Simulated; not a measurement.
# F6CrS2, r2SCAN: a self-consistent calculation at fixed positions

Program: an electronic-structure code (development build), plane waves with its own PAW datasets. The cell is a known structure type with other elements put in, at an estimated volume. It was generated, and needn't be a real material.

## Input

Lengths are in Å, energies in eV and positions fractional. Keys for the starting density, mixing and convergence are left out.

```yaml
crystal:
  lattice:
    - [0.0, 3.987442, 3.987442]
    - [3.987442, 0.0, 3.987442]
    - [3.987442, 3.987442, 0.0]
  atoms:
    - { symbol: F, position: [0.808, 0.192, 0.192] }
    - { symbol: F, position: [0.192, 0.808, 0.192] }
    - { symbol: F, position: [0.192, 0.808, 0.808] }
    - { symbol: F, position: [0.808, 0.192, 0.808] }
    - { symbol: F, position: [0.192, 0.192, 0.808] }
    - { symbol: F, position: [0.808, 0.808, 0.192] }
    - { symbol: Cr, position: [0.0, 0.0, 0.0] }
    - { symbol: S, position: [0.25, 0.25, 0.25] }
    - { symbol: S, position: [0.75, 0.75, 0.75] }
kpoints:
  mp_grid: { grid: [4, 4, 4], shift: [0.0, 0.0, 0.0] }
magnetization:
  spin_polarized: false
scf:
  occupations: { method: tetrahedron }
  lower_state_search: "off"
hamiltonian:
  pseudopotentials: { kind: paw }
  xc: r2scan
basis:
  ecutwfc: 500
```

## Result

- Free energy: -10036.8406 eV per cell, -1115.2045 eV per atom (its zero depends on the PAW datasets)
- Valence electrons: 68
- k-points at the start of the run: 8
- Spin: not polarised

Electrons near each atom are the smooth valence density's integral over a sphere (radii in Å: F 0.96, Cr 1.40, S 1.32). The spheres may overlap, only waves up to 11 Å⁻¹ are summed, and the values aren't ionic charges.

| Atom | Electrons |
|---|---|
| F 1 | 6.97 |
| F 2 | 6.97 |
| F 3 | 6.97 |
| F 4 | 6.97 |
| F 5 | 6.97 |
| F 6 | 6.97 |
| Cr 7 | 23.35 |
| S 8 | 4.67 |
| S 9 | 4.67 |

Long-wave Fourier components of the smooth valence density, as its integral over the cell times exp(-iG·r), in electrons:

| h k l | d, Å | Re | Im |
|---|---|---|---|
| 0 0 1 | 4.604 | 24.6 | 0.00 |
| 0 1 0 | 4.604 | 24.6 | 0.00 |
| 1 0 0 | 4.604 | 24.6 | 0.00 |
| 1 1 1 | 4.604 | 24.6 | 0.00 |
| 0 1 1 | 3.987 | 18.7 | 0.00 |
| 1 0 1 | 3.987 | 18.7 | 0.00 |
| 1 1 0 | 3.987 | 18.7 | 0.00 |
| 1 2 1 | 2.820 | 7.95 | 0.00 |
| 2 1 1 | 2.820 | 7.95 | 0.00 |
| 0 1 -1 | 2.820 | 7.95 | 0.00 |
| 1 0 -1 | 2.820 | 7.95 | 0.00 |
| 1 1 2 | 2.820 | 7.95 | 0.00 |
| 1 -1 0 | 2.820 | 7.95 | 0.00 |
| 0 1 2 | 2.405 | 6.12 | 0.00 |

This state isn't known to be the ground state.
